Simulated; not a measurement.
# PbRe, revPBE: a self-consistent calculation at fixed positions

Program: an electronic-structure code (development build), plane waves with its own PAW datasets. The cell is a known structure type with other elements put in, at an estimated volume. It was generated, and needn't be a real material.

## Input

Lengths are in Å, energies in eV and positions fractional. Keys for the starting density, mixing and convergence are left out.

```yaml
crystal:
  lattice:
    - [0.0, 2.8768606, 2.8768606]
    - [2.8768606, 0.0, 2.8768606]
    - [2.8768606, 2.8768606, 0.0]
  atoms:
    - { symbol: Pb, position: [0.0, 0.0, 0.0] }
    - { symbol: Re, position: [0.5, 0.5, 0.5] }
kpoints:
  mp_grid: { grid: [5, 5, 5], shift: [0.0, 0.0, 0.0] }
magnetization:
  spin_polarized: false
scf:
  occupations: { method: fermi_dirac }
  lower_state_search: "off"
hamiltonian:
  pseudopotentials: { kind: paw }
  xc: revpbe
basis:
  ecutwfc: 420
```

## Result

- Free energy: -22790.6896 eV per cell, -11395.3448 eV per atom (its zero depends on the PAW datasets)
- Energy extrapolated to zero smearing: -22790.6027 eV per cell
- Valence electrons: 29
- k-points at the start of the run: 10
- Spin: not polarised

Electrons near each atom are the smooth valence density's integral over a sphere (radii in Å: Pb 1.40, Re 1.40). The spheres may overlap, only waves up to 11 Å⁻¹ are summed, and the values aren't ionic charges.

| Atom | Electrons |
|---|---|
| Pb 1 | 12.19 |
| Re 2 | 13.35 |

Long-wave Fourier components of the smooth valence density, as its integral over the cell times exp(-iG·r), in electrons:

| h k l | d, Å | Re | Im |
|---|---|---|---|
| 0 1 0 | 3.322 | -0.82 | 0.00 |
| 1 0 0 | 3.322 | -0.82 | 0.00 |
| 1 1 1 | 3.322 | -0.82 | 0.00 |
| 0 0 1 | 3.322 | -0.82 | 0.00 |
| 0 1 1 | 2.877 | 14.9 | 0.00 |
| 1 0 1 | 2.877 | 14.9 | 0.00 |
| 1 1 0 | 2.877 | 14.9 | 0.00 |
| 1 2 1 | 2.034 | 9.13 | 0.00 |
| 2 1 1 | 2.034 | 9.13 | 0.00 |
| 0 1 -1 | 2.034 | 9.13 | 0.00 |
| 1 0 -1 | 2.034 | 9.13 | 0.00 |
| 1 1 2 | 2.034 | 9.13 | 0.00 |
| 1 -1 0 | 2.034 | 9.13 | 0.00 |
| 1 2 2 | 1.735 | -0.19 | 0.00 |

This state isn't known to be the ground state.
